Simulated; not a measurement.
# Br6Au2Rb2, PBE with spin-orbit coupling: a self-consistent calculation at fixed positions

Program: an electronic-structure code (development build), plane waves with its own PAW datasets. The cell matches entry 1510367 of the Crystallography Open Database, at 1.039 times its volume per atom.

## Input

Lengths are in Å, energies in eV and positions fractional. Keys for the starting density, mixing and convergence are left out.

```yaml
crystal:
  lattice:
    - [0.0, 7.336202, 0.0]
    - [3.208239, -3.668101, 5.568231]
    - [5.421396, 3.668101, -5.568231]
  atoms:
    - { symbol: Br, position: [0.2923, 0.2137, 0.6291] }
    - { symbol: Br, position: [0.7077, 0.7863, 0.3709] }
    - { symbol: Au, position: [0.0, 0.0, 0.0] }
    - { symbol: Rb, position: [0.7662, 0.278, 0.7456] }
    - { symbol: Rb, position: [0.2338, 0.722, 0.2544] }
    - { symbol: Au, position: [0.5, 0.5, 0.5] }
    - { symbol: Br, position: [0.2797, 0.2502, 0.1638] }
    - { symbol: Br, position: [0.1933, 0.7498, 0.8362] }
    - { symbol: Br, position: [0.7203, 0.7498, 0.8362] }
    - { symbol: Br, position: [0.8067, 0.2502, 0.1638] }
kpoints:
  mp_grid: { grid: [3, 3, 3], shift: [0.0, 0.5, 0.0] }
magnetization:
  noncollinear: true
  spin_orbit: true
scf:
  occupations: { method: fermi_dirac }
hamiltonian:
  pseudopotentials: { kind: paw_fr }
  xc: pbe
basis:
  ecutwfc: 420
```

## Result

- Free energy: -49618.9751 eV per cell, -4961.8975 eV per atom (its zero depends on the PAW datasets)
- Energy extrapolated to zero smearing: -49618.9712 eV per cell
- Valence electrons: 98
- k-points at the start of the run: 27 (the crystal's symmetry wasn't imposed)
- Spin: spinor wavefunctions, with every site's spin moment under 0.01 μB

Electrons near each atom are the smooth valence density's integral over a sphere (radii in Å: Br 1.40, Au 1.40, Rb 1.40). The spheres may overlap, only waves up to 11 Å⁻¹ are summed, and the values aren't ionic charges.

| Atom | Electrons |
|---|---|
| Br 1 | 6.21 |
| Br 2 | 6.21 |
| Au 3 | 17.88 |
| Rb 4 | 7.43 |
| Rb 5 | 7.43 |
| Au 6 | 17.95 |
| Br 7 | 6.08 |
| Br 8 | 6.08 |
| Br 9 | 6.08 |
| Br 10 | 6.08 |

Long-wave Fourier components of the smooth valence density, as its integral over the cell times exp(-iG·r), in electrons:

| h k l | d, Å | Re | Im |
|---|---|---|---|
| 0 0 1 | 7.477 | 3.68 | 0.00 |
| 1 -1 1 | 6.126 | 0.18 | 0.00 |
| 1 0 0 | 6.126 | 0.18 | 0.00 |
| 0 1 -1 | 5.568 | 28.3 | 0.00 |
| 1 0 1 | 5.544 | 29.0 | 0.00 |
| 1 -1 0 | 5.544 | 29.0 | 0.00 |
| 0 1 1 | 4.232 | 30.1 | 0.00 |
| 1 0 -1 | 4.206 | 37.0 | 0.00 |
| 1 -1 2 | 4.206 | 37.0 | 0.00 |
| 0 0 2 | 3.739 | 9.06 | 0.00 |
| 1 -2 1 | 3.700 | 28.8 | 0.00 |
| 1 1 0 | 3.700 | 28.8 | 0.00 |
| 0 1 -2 | 3.673 | 23.4 | 0.00 |
| 1 0 2 | 3.671 | -8.98 | 0.00 |

This state isn't known to be the ground state.
